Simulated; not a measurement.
# Ba2Zn2P2F2, PBE: a self-consistent calculation at fixed positions

Program: an electronic-structure code (development build), plane waves with its own PAW datasets. The cell matches entry 7203812 of the Crystallography Open Database, at 1.038 times its volume per atom.

## Input

Lengths are in Å, energies in eV and positions fractional. Keys for the starting density, mixing and convergence are left out.

```yaml
crystal:
  lattice:
    - [4.208058, 0.0, 0.0]
    - [0.0, 4.208058, 0.0]
    - [0.0, 0.0, 9.575111]
  atoms:
    - { symbol: Ba, position: [0.25, 0.25, 0.33177] }
    - { symbol: Ba, position: [0.75, 0.75, 0.66823] }
    - { symbol: Zn, position: [0.25, 0.75, 0.0] }
    - { symbol: Zn, position: [0.75, 0.25, 0.0] }
    - { symbol: P, position: [0.75, 0.75, 0.1491] }
    - { symbol: P, position: [0.25, 0.25, 0.8509] }
    - { symbol: F, position: [0.25, 0.75, 0.5] }
    - { symbol: F, position: [0.75, 0.25, 0.5] }
kpoints:
  mp_grid: { grid: [4, 4, 2], shift: [0.5, 0.5, 0.0] }
magnetization:
  spin_polarized: false
scf:
  occupations: { method: fermi_dirac }
  lower_state_search: "off"
hamiltonian:
  pseudopotentials: { kind: paw }
  xc: pbe
basis:
  ecutwfc: 420
```

## Result

- Free energy: -21674.9905 eV per cell, -2709.3738 eV per atom (its zero depends on the PAW datasets)
- Energy extrapolated to zero smearing: -21674.9905 eV per cell
- Valence electrons: 68
- k-points at the start of the run: 6
- Spin: not polarised

Electrons near each atom are the smooth valence density's integral over a sphere (radii in Å: Ba 1.40, Zn 1.40, P 1.39, F 0.96). The spheres may overlap, only waves up to 11 Å⁻¹ are summed, and the values aren't ionic charges.

| Atom | Electrons |
|---|---|
| Ba 1 | 7.35 |
| Ba 2 | 7.35 |
| Zn 3 | 11.27 |
| Zn 4 | 11.27 |
| P 5 | 4.53 |
| P 6 | 4.53 |
| F 7 | 6.71 |
| F 8 | 6.71 |

Long-wave Fourier components of the smooth valence density, as its integral over the cell times exp(-iG·r), in electrons:

| h k l | d, Å | Re | Im |
|---|---|---|---|
| 0 0 1 | 9.575 | 6.02 | 0.00 |
| 0 0 2 | 4.788 | 24.8 | 0.00 |
| 0 1 1 | 3.852 | -4.12 | 0.00 |
| 0 1 -1 | 3.852 | 4.12 | 0.00 |
| 1 0 1 | 3.852 | -4.12 | 0.00 |
| 1 0 -1 | 3.852 | 4.12 | 0.00 |
| 0 0 3 | 3.192 | 9.68 | 0.00 |
| 0 1 2 | 3.161 | 10.3 | 0.00 |
| 0 1 -2 | 3.161 | -10.3 | 0.00 |
| 1 0 2 | 3.161 | 10.3 | 0.00 |
| 1 0 -2 | 3.161 | -10.3 | 0.00 |
| 1 1 0 | 2.975 | 17.4 | 0.00 |
| 1 -1 0 | 2.975 | -17.4 | 0.00 |
| 1 1 1 | 2.841 | 6.77 | 0.00 |

This state isn't known to be the ground state.
